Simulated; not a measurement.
# CaMgC2O6, r2SCAN: a self-consistent calculation at fixed positions

Program: an electronic-structure code (development build), plane waves with its own PAW datasets. The cell is disordered. It was generated, and needn't be a real material.

## Input

Lengths are in Å, energies in eV and positions fractional. Keys for the starting density, mixing and convergence are left out.

```yaml
crystal:
  lattice:
    - [5.363657, -0.835136, -0.11917]
    - [-0.816504, 4.974204, -0.337079]
    - [-0.366478, 0.466546, 4.136982]
  atoms:
    - { symbol: Ca, position: [0.072754, 0.542932, 0.447775] }
    - { symbol: Mg, position: [0.663521, 0.86304, 0.368445] }
    - { symbol: C, position: [0.37271, 0.529748, 0.995148] }
    - { symbol: C, position: [0.358842, 0.113011, 0.102079] }
    - { symbol: O, position: [0.721893, 0.680919, 0.890779] }
    - { symbol: O, position: [0.857954, 0.074363, 0.911171] }
    - { symbol: O, position: [0.696594, 0.321833, 0.010123] }
    - { symbol: O, position: [0.129061, 0.063258, 0.417015] }
    - { symbol: O, position: [0.478636, 0.908619, 0.827846] }
    - { symbol: O, position: [0.518814, 0.286548, 0.514303] }
kpoints:
  mp_grid: { grid: [4, 4, 4], shift: [0.5, 0.0, 0.5] }
magnetization:
  spin_polarized: false
scf:
  occupations: { method: fermi_dirac, width: 0.1381 }
  lower_state_search: "off"
hamiltonian:
  pseudopotentials: { kind: paw }
  xc: r2scan
basis:
  ecutwfc: 500
```

## Result

- Free energy: -7637.9941 eV per cell, -763.7994 eV per atom (its zero depends on the PAW datasets)
- Energy extrapolated to zero smearing: -7637.8033 eV per cell
- Valence electrons: 64
- k-points at the start of the run: 32
- Spin: not polarised

Electrons near each atom are the smooth valence density's integral over a sphere (radii in Å: Ca 1.40, Mg 1.40, C 1.06, O 0.95). The spheres may overlap, only waves up to 11 Å⁻¹ are summed, and the values aren't ionic charges.

| Atom | Electrons |
|---|---|
| Ca 1 | 8.35 |
| Mg 2 | 8.90 |
| C 3 | 3.23 |
| C 4 | 3.17 |
| O 5 | 5.45 |
| O 6 | 5.38 |
| O 7 | 5.42 |
| O 8 | 5.46 |
| O 9 | 5.46 |
| O 10 | 5.35 |

Long-wave Fourier components of the smooth valence density, as the integral over the cell of the density times exp(-iG·r), in electrons:

| h k l | d, Å | Re | Im |
|---|---|---|---|
| 1 0 0 | 5.130 | -7.91 | 9.49 |
| 0 1 0 | 4.803 | 5.86 | 0.05 |
| 1 -1 0 | 4.204 | 0.50 | 3.63 |
| 0 0 1 | 4.145 | -0.79 | -1.74 |
| 1 0 -1 | 3.419 | -2.57 | 11.3 |
| 0 1 1 | 3.170 | -0.32 | -1.79 |
| 1 -1 -1 | 3.130 | 0.05 | 3.17 |
| 0 1 -1 | 3.107 | 1.03 | -0.93 |
| 1 1 0 | 3.069 | -6.88 | 1.69 |
| 1 0 1 | 3.059 | -7.54 | 4.76 |
| 1 -1 1 | 2.801 | 0.30 | -0.89 |
| 2 -1 0 | 2.619 | -4.69 | 4.95 |
| 2 0 0 | 2.565 | -0.77 | -9.92 |
| 1 1 -1 | 2.534 | 5.87 | -8.67 |

This state isn't known to be the ground state.
